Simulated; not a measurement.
# Ni2O4La2, r2SCAN +U: a self-consistent calculation at fixed positions

Program: an electronic-structure code (development build), plane waves with its own PAW datasets. The cell is a known structure type with other elements put in, at an estimated volume. It was generated, and needn't be a real material.

## Input

Lengths are in Å, energies in eV and positions fractional. Keys for the starting density, mixing and convergence are left out.

```yaml
crystal:
  lattice:
    - [2.82331007, 4.53306261, 0.0]
    - [2.82331007, -4.53306261, 0.0]
    - [0.0, 0.0, -4.66117126]
  atoms:
    - { symbol: Ni, position: [0.0, 0.0, 0.0] }
    - { symbol: Ni, position: [0.0, 0.0, 0.5] }
    - { symbol: O, position: [0.333, 0.167, 0.75] }
    - { symbol: O, position: [0.667, 0.833, 0.25] }
    - { symbol: O, position: [0.167, 0.333, 0.25] }
    - { symbol: O, position: [0.833, 0.667, 0.75] }
    - { symbol: La, position: [0.344, 0.656, 0.75] }
    - { symbol: La, position: [0.656, 0.344, 0.25] }
kpoints:
  mp_grid: { grid: [4, 4, 4], shift: [0.5, 0.5, 0.0] }
magnetization:
  spin_polarized: true
scf:
  occupations: { method: fermi_dirac, width: 0.0105 }
hamiltonian:
  pseudopotentials: { kind: paw }
  xc: r2scan
  hubbard:
    projectors: all-electron-ortho-atomic
    sites:
      - { species: Ni, l: d, u_eff: 2.83 }
      - { species: O, l: p, u_eff: 3.67 }
basis:
  ecutwfc: 500
```

## Result

- Free energy: -26494.4276 eV per cell, -3311.8034 eV per atom (its zero depends on the PAW datasets)
- Energy extrapolated to zero smearing: -26494.4273 eV per cell
- Valence electrons: 82
- k-points at the start of the run: 18
- Spin: collinear
- Total spin moment of the cell: about 2.4 μB

Electrons near each atom are the smooth valence density's integral over a sphere (radii in Å: Ni 1.38, O 0.95, La 1.40). The spheres may overlap, only waves up to 11 Å⁻¹ are summed, and the values aren't ionic charges. The spin moments are the program's own, from other spheres that don't overlap.

| Atom | Electrons | Spin moment, μB |
|---|---|---|
| Ni 1 | 18.13 | 1.24 |
| Ni 2 | 18.13 | 1.24 |
| O 3 | 5.76 | 0.05 |
| O 4 | 5.76 | 0.05 |
| O 5 | 5.76 | 0.05 |
| O 6 | 5.76 | 0.05 |
| La 7 | 8.01 | -0.01 |
| La 8 | 8.01 | -0.01 |

Long-wave Fourier components of the smooth valence density, as its integral over the cell times exp(-iG·r), in electrons:

| h k l | d, Å | Re | Im |
|---|---|---|---|
| 0 1 0 | 4.793 | 24.0 | 0.00 |
| 1 0 0 | 4.793 | 24.0 | 0.00 |
| 1 -1 0 | 4.533 | 37.3 | 0.00 |
| 0 1 1 | 3.342 | -7.67 | 0.00 |
| 0 1 -1 | 3.342 | 7.67 | 0.00 |
| 1 0 1 | 3.342 | 7.67 | 0.00 |
| 1 0 -1 | 3.342 | -7.67 | 0.00 |
| 1 -1 1 | 3.250 | 8.27 | 0.00 |
| 1 -1 -1 | 3.250 | -8.27 | 0.00 |
| 1 1 0 | 2.823 | 16.0 | 0.00 |
| 1 -2 0 | 2.664 | 31.7 | 0.00 |
| 2 -1 0 | 2.664 | 31.7 | 0.00 |
| 0 2 0 | 2.397 | 14.4 | 0.00 |
| 2 0 0 | 2.397 | 14.4 | 0.00 |

This state isn't known to be the ground state.
